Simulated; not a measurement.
# Os2Si2La, r2SCAN: a self-consistent calculation at fixed positions

Program: an electronic-structure code (development build), plane waves with its own PAW datasets. The cell is a slab in vacuum. It was generated, and needn't be a real material.

## Input

Lengths are in Å, energies in eV and positions fractional. Keys for the starting density, mixing and convergence are left out.

```yaml
crystal:
  lattice:
    - [4.158457, 0.0, 0.0]
    - [0.138036, -4.143113, 0.0]
    - [0.0, 0.0, 20.92103524]
  atoms:
    - { symbol: Os, position: [0.728176, 0.15771, 0.40628965] }
    - { symbol: Os, position: [0.142568, 0.683166, 0.40839263] }
    - { symbol: Si, position: [0.167281, 0.193256, 0.59371035] }
    - { symbol: Si, position: [0.222528, 0.202751, 0.46623099] }
    - { symbol: La, position: [0.668869, 0.681013, 0.5268283] }
kpoints:
  mp_grid: { grid: [4, 4, 1], shift: [0.0, 0.0, 0.0] }
magnetization:
  spin_polarized: false
scf:
  occupations: { method: fermi_dirac }
  lower_state_search: "off"
hamiltonian:
  pseudopotentials: { kind: paw }
  xc: r2scan
efield:
  axis: 3
  dipole_correction: true
  amplitude: -0.025
basis:
  ecutwfc: 500
```

## Result

- Free energy: -30334.4353 eV per cell, -6066.8871 eV per atom (its zero depends on the PAW datasets)
- Energy extrapolated to zero smearing: -30334.3378 eV per cell
- Valence electrons: 51
- k-points at the start of the run: 10
- Spin: not polarised

Electrons near each atom are the smooth valence density's integral over a sphere (radii in Å: Os 1.40, Si 1.40, La 1.40). The spheres may overlap, only waves up to 11 Å⁻¹ are summed, and the values aren't ionic charges.

| Atom | Electrons |
|---|---|
| Os 1 | 14.75 |
| Os 2 | 14.79 |
| Si 3 | 2.93 |
| Si 4 | 3.94 |
| La 5 | 8.20 |

Long-wave Fourier components of the smooth valence density, as its integral over the cell times exp(-iG·r), in electrons:

| h k l | d, Å | Re | Im |
|---|---|---|---|
| 0 0 1 | 20.921 | -44.0 | -14.2 |
| 0 0 2 | 10.460 | 26.0 | 22.8 |
| 0 0 3 | 6.974 | -4.74 | -22.6 |
| 0 0 4 | 5.230 | -12.1 | 14.6 |
| 0 0 5 | 4.184 | 19.7 | -2.44 |
| 1 0 0 | 4.156 | 4.13 | 4.03 |
| 0 1 0 | 4.143 | 0.37 | 2.61 |
| 1 0 1 | 4.077 | -1.92 | -6.86 |
| 1 0 -1 | 4.077 | -4.20 | -0.70 |
| 0 1 1 | 4.064 | 0.15 | -3.89 |
| 0 1 -1 | 4.064 | -0.09 | -1.69 |
| 1 0 2 | 3.862 | -1.06 | 8.30 |
| 1 0 -2 | 3.862 | 1.73 | -2.09 |
| 0 1 2 | 3.852 | -0.91 | 5.05 |

This state isn't known to be the ground state.
